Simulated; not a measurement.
# Ca, B3LYP: a self-consistent calculation at fixed positions

Program: an electronic-structure code (development build), plane waves with its own PAW datasets. The system is an isolated atom, molecule or cluster in a periodic box.

## Input

Lengths are in Å, energies in eV and positions fractional. Keys for the starting density, mixing and convergence are left out.

```yaml
crystal:
  lattice:
    - [11.293481, 0.0, 0.0]
    - [0.0, 10.56986, 0.0]
    - [0.0, 0.0, 11.172654]
  atoms:
    - { symbol: Ca, position: [0.5, 0.5, 0.5], spin: 1.0 }
kpoints:
  mp_grid: { grid: [1, 1, 1], shift: [0, 0, 0] }
magnetization:
  spin_polarized: true
scf:
  occupations: { method: gaussian, width: 0.0188 }
hamiltonian:
  pseudopotentials: { kind: paw }
  xc: b3lyp
basis:
  ecutwfc: 420
total_charge: 1
```

## Result

- Free energy: -1817.4868 eV per cell, -1817.4868 eV per atom (its zero depends on the PAW datasets)
- Valence electrons: 9
- k-points at the start of the run: 1
- Spin: collinear
- Total spin moment of the cell: about 1.0 μB

Electrons near each atom are the smooth valence density's integral over a sphere (radii in Å: Ca 1.40). The spheres may overlap, only waves up to 11 Å⁻¹ are summed, and the values aren't ionic charges. The spin moments are the program's own, from other spheres that don't overlap.

| Atom | Electrons | Spin moment, μB |
|---|---|---|
| Ca 1 | 8.11 | 1.00 |

Long-wave Fourier components of the smooth valence density, as its integral over the cell times exp(-iG·r), in electrons:

| h k l | d, Å | Re | Im |
|---|---|---|---|
| 1 0 0 | 11.293 | -8.61 | 0.00 |
| 0 0 1 | 11.173 | -8.60 | 0.00 |
| 0 1 0 | 10.570 | -8.55 | 0.00 |
| 1 0 1 | 7.943 | 8.25 | 0.00 |
| 1 0 -1 | 7.943 | 8.25 | 0.00 |
| 1 1 0 | 7.717 | 8.21 | 0.00 |
| 1 -1 0 | 7.717 | 8.21 | 0.00 |
| 0 1 1 | 7.678 | 8.20 | 0.00 |
| 0 1 -1 | 7.678 | 8.20 | 0.00 |
| 1 1 1 | 6.350 | -7.88 | 0.00 |
| 1 1 -1 | 6.350 | -7.88 | 0.00 |
| 1 -1 1 | 6.350 | -7.88 | 0.00 |
| 1 -1 -1 | 6.350 | -7.88 | 0.00 |
| 2 0 0 | 5.647 | 7.65 | 0.00 |

This state isn't known to be the ground state.
